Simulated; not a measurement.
# Ru4La2, r2SCAN: a self-consistent calculation at fixed positions

Program: an electronic-structure code (development build), plane waves with its own PAW datasets. The cell is strained, with displaced atoms. It was generated, and needn't be a real material.

## Input

Lengths are in Å, energies in eV and positions fractional. Keys for the starting density, mixing and convergence are left out.

```yaml
crystal:
  lattice:
    - [-0.038788, 3.699944, 3.799933]
    - [3.780579, -0.016422, 3.777567]
    - [3.792293, 3.689291, -0.028135]
  atoms:
    - { symbol: Ru, position: [0.599911, 0.632262, 0.624177] }
    - { symbol: Ru, position: [0.118569, 0.633763, 0.618153] }
    - { symbol: Ru, position: [0.638048, 0.601996, 0.122027] }
    - { symbol: Ru, position: [0.590402, 0.140729, 0.621469] }
    - { symbol: La, position: [0.004754, 0.977108, 0.004569] }
    - { symbol: La, position: [0.278582, 0.241282, 0.249343] }
kpoints:
  mp_grid: { grid: [4, 4, 4], shift: [0.5, 0.5, 0.0] }
magnetization:
  spin_polarized: false
scf:
  occupations: { method: fermi_dirac, width: 0.1087 }
  lower_state_search: "off"
hamiltonian:
  pseudopotentials: { kind: paw }
  xc: r2scan
basis:
  ecutwfc: 500
```

## Result

- Free energy: -36092.5227 eV per cell, -6015.4204 eV per atom (its zero depends on the PAW datasets)
- Energy extrapolated to zero smearing: -36092.3842 eV per cell
- Valence electrons: 86
- k-points at the start of the run: 32
- Spin: not polarised

Electrons near each atom are the smooth valence density's integral over a sphere (radii in Å: Ru 1.40, La 1.40). The spheres may overlap, only waves up to 11 Å⁻¹ are summed, and the values aren't ionic charges.

| Atom | Electrons |
|---|---|
| Ru 1 | 15.39 |
| Ru 2 | 15.36 |
| Ru 3 | 15.37 |
| Ru 4 | 15.39 |
| La 5 | 8.47 |
| La 6 | 8.51 |

Long-wave Fourier components of the smooth valence density, as its integral over the cell times exp(-iG·r), in electrons:

| h k l | d, Å | Re | Im |
|---|---|---|---|
| 1 0 0 | 4.380 | -14.2 | 8.40 |
| 0 0 1 | 4.363 | -11.5 | 10.4 |
| 0 1 0 | 4.346 | -11.9 | 10.7 |
| 1 1 1 | 4.321 | -9.03 | -11.6 |
| 0 1 1 | 3.805 | -1.65 | 0.15 |
| 1 1 0 | 3.803 | 0.82 | 1.38 |
| 1 0 1 | 3.703 | 4.41 | 1.07 |
| 1 0 -1 | 2.708 | 6.18 | 3.32 |
| 1 2 1 | 2.672 | 5.97 | 1.24 |
| 1 -1 0 | 2.663 | 6.12 | -4.99 |
| 0 1 -1 | 2.655 | 6.18 | -0.58 |
| 2 1 1 | 2.651 | 5.79 | -0.70 |
| 1 1 2 | 2.644 | 6.01 | -0.11 |
| 1 -1 -1 | 2.301 | 13.1 | 11.3 |

This state isn't known to be the ground state.
